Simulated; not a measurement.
# RbPt, r2SCAN: a self-consistent calculation at fixed positions

Program: an electronic-structure code (development build), plane waves with its own PAW datasets. The cell is a known structure type with other elements put in, at an estimated volume. It was generated, and needn't be a real material.

## Input

Lengths are in Å, energies in eV and positions fractional. Keys for the starting density, mixing and convergence are left out.

```yaml
crystal:
  lattice:
    - [0.0, 3.153748, 3.153748]
    - [3.153748, 0.0, 3.153748]
    - [3.153748, 3.153748, 0.0]
  atoms:
    - { symbol: Rb, position: [0.0, 0.0, 0.0] }
    - { symbol: Pt, position: [0.5, 0.5, 0.5] }
kpoints:
  mp_grid: { grid: [5, 5, 5], shift: [0.0, 0.0, 0.0] }
magnetization:
  spin_polarized: false
scf:
  occupations: { method: fermi_dirac, width: 0.0157 }
  lower_state_search: "off"
hamiltonian:
  pseudopotentials: { kind: paw }
  xc: r2scan
basis:
  ecutwfc: 500
```

## Result

- Free energy: -15812.5824 eV per cell, -7906.2912 eV per atom (its zero depends on the PAW datasets)
- Energy extrapolated to zero smearing: -15812.5798 eV per cell
- Valence electrons: 27
- k-points at the start of the run: 10
- Spin: not polarised

Electrons near each atom are the smooth valence density's integral over a sphere (radii in Å: Rb 1.40, Pt 1.40). The spheres may overlap, only waves up to 11 Å⁻¹ are summed, and the values aren't ionic charges.

| Atom | Electrons |
|---|---|
| Rb 1 | 7.52 |
| Pt 2 | 16.82 |

Long-wave Fourier components of the smooth valence density, as its integral over the cell times exp(-iG·r), in electrons:

| h k l | d, Å | Re | Im |
|---|---|---|---|
| 0 0 1 | 3.642 | -7.64 | 0.00 |
| 0 1 0 | 3.642 | -7.64 | 0.00 |
| 1 0 0 | 3.642 | -7.64 | 0.00 |
| 1 1 1 | 3.642 | -7.64 | 0.00 |
| 0 1 1 | 3.154 | 15.9 | 0.00 |
| 1 0 1 | 3.154 | 15.9 | 0.00 |
| 1 1 0 | 3.154 | 15.9 | 0.00 |
| 0 1 -1 | 2.230 | 10.2 | 0.00 |
| 1 0 -1 | 2.230 | 10.2 | 0.00 |
| 1 1 2 | 2.230 | 10.2 | 0.00 |
| 1 -1 0 | 2.230 | 10.2 | 0.00 |
| 1 2 1 | 2.230 | 10.2 | 0.00 |
| 2 1 1 | 2.230 | 10.2 | 0.00 |
| 0 1 2 | 1.902 | -4.34 | 0.00 |

This state isn't known to be the ground state.
